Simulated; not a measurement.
# PrSb, PBE: a self-consistent calculation at fixed positions

Program: an electronic-structure code (development build), plane waves with its own PAW datasets. The cell is a crystal's, with a point defect. It was generated, and needn't be a real material.

## Input

Lengths are in Å, energies in eV and positions fractional. Keys for the starting density, mixing and convergence are left out.

```yaml
crystal:
  lattice:
    - [0.151313, 3.175625, 3.24968]
    - [3.242436, 0.08638, 3.314613]
    - [3.246839, 3.244961, 0.081976]
  atoms:
    - { symbol: Pr, position: [0.042667, 0.966414, 0.969102] }
    - { symbol: Sb, position: [0.454546, 0.512418, 0.586571] }
kpoints:
  mp_grid: { grid: [5, 5, 5], shift: [0.5, 0.0, 0.5] }
magnetization:
  spin_polarized: true
scf:
  occupations: { method: fermi_dirac }
hamiltonian:
  pseudopotentials: { kind: paw }
  xc: pbe
basis:
  ecutwfc: 420
```

## Result

- Free energy: -13420.4773 eV per cell, -6710.2387 eV per atom (its zero depends on the PAW datasets)
- Energy extrapolated to zero smearing: -13420.3891 eV per cell
- Valence electrons: 28
- k-points at the start of the run: 63
- Spin: collinear
- Total spin moment of the cell: about 2.0 μB

Electrons near each atom are the smooth valence density's integral over a sphere (radii in Å: Pr 1.40, Sb 1.40). The spheres may overlap, only waves up to 11 Å⁻¹ are summed, and the values aren't ionic charges. The spin moments are the program's own, from other spheres that don't overlap.

| Atom | Electrons | Spin moment, μB |
|---|---|---|
| Pr 1 | 10.50 | 1.99 |
| Sb 2 | 13.36 | -0.05 |

Long-wave Fourier components of the smooth valence density, as its integral over the cell times exp(-iG·r), in electrons:

| h k l | d, Å | Re | Im |
|---|---|---|---|
| 1 1 1 | 3.809 | -2.71 | 4.57 |
| 0 0 1 | 3.683 | -1.88 | 6.83 |
| 0 1 0 | 3.672 | -3.37 | 2.33 |
| 1 0 0 | 3.574 | -3.09 | -4.74 |
| 1 1 0 | 3.239 | 15.5 | 1.62 |
| 1 0 1 | 3.164 | 15.0 | -2.83 |
| 0 1 1 | 3.164 | 13.0 | -3.09 |
| 1 2 1 | 2.317 | 9.62 | -1.54 |
| 1 1 2 | 2.294 | 7.63 | -4.08 |
| 2 1 1 | 2.267 | 10.1 | -0.80 |
| 0 1 -1 | 2.259 | 9.42 | 3.07 |
| 1 0 -1 | 2.213 | 7.31 | 3.37 |
| 1 -1 0 | 2.184 | 8.77 | 0.84 |
| 2 2 1 | 1.981 | -3.23 | 0.99 |

This state isn't known to be the ground state. An open f shell has many self-consistent states, and a run often ends in a higher one.
